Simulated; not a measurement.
# SnPd2Sc, a composed functional: a self-consistent calculation at fixed positions

Program: an electronic-structure code (development build), plane waves with its own PAW datasets. The cell matches entry 1523931 of the Crystallography Open Database, at 0.977 times its volume per atom.

## Input

Lengths are in Å, energies in eV and positions fractional. Keys for the starting density, mixing and convergence are left out.

```yaml
crystal:
  lattice:
    - [0.0, 3.22909417, 3.22909417]
    - [3.22909417, 0.0, 3.22909417]
    - [3.22909417, 3.22909417, 0.0]
  atoms:
    - { symbol: Sn, position: [0.5, 0.5, 0.5] }
    - { symbol: Pd, position: [0.25, 0.25, 0.25] }
    - { symbol: Pd, position: [0.75, 0.75, 0.75] }
    - { symbol: Sc, position: [0.0, 0.0, 0.0] }
kpoints:
  mp_grid: { grid: [5, 5, 5], shift: [0.0, 0.0, 0.0] }
magnetization:
  spin_polarized: false
scf:
  occupations: { method: cold, width: 0.0153 }
  lower_state_search: "off"
hamiltonian:
  pseudopotentials: { kind: paw }
  xc: { exchange: { b88: 0.59, rpw86: 0.41 }, correlation: pbesol }
basis:
  ecutwfc: 420
```

## Result

- Free energy: -22240.1490 eV per cell, -5560.0372 eV per atom (its zero depends on the PAW datasets)
- Energy extrapolated to zero smearing: -22240.1486 eV per cell
- Valence electrons: 61
- k-points at the start of the run: 10
- Spin: not polarised

Electrons near each atom are the smooth valence density's integral over a sphere (radii in Å: Sn 1.40, Pd 1.40, Sc 1.40). The spheres may overlap, only waves up to 11 Å⁻¹ are summed, and the values aren't ionic charges.

| Atom | Electrons |
|---|---|
| Sn 1 | 12.45 |
| Pd 2 | 17.47 |
| Pd 3 | 17.47 |
| Sc 4 | 9.69 |

Long-wave Fourier components of the smooth valence density, as its integral over the cell times exp(-iG·r), in electrons:

| h k l | d, Å | Re | Im |
|---|---|---|---|
| 0 0 1 | 3.729 | -2.18 | 0.00 |
| 0 1 0 | 3.729 | -2.18 | 0.00 |
| 1 0 0 | 3.729 | -2.18 | 0.00 |
| 1 1 1 | 3.729 | -2.18 | 0.00 |
| 0 1 1 | 3.229 | -9.31 | 0.00 |
| 1 0 1 | 3.229 | -9.31 | 0.00 |
| 1 1 0 | 3.229 | -9.31 | 0.00 |
| 0 1 -1 | 2.283 | 28.7 | 0.00 |
| 1 0 -1 | 2.283 | 28.7 | 0.00 |
| 1 1 2 | 2.283 | 28.7 | 0.00 |
| 1 2 1 | 2.283 | 28.7 | 0.00 |
| 1 -1 0 | 2.283 | 28.7 | 0.00 |
| 2 1 1 | 2.283 | 28.7 | 0.00 |
| 1 1 -1 | 1.947 | -1.10 | 0.00 |

This state isn't known to be the ground state.
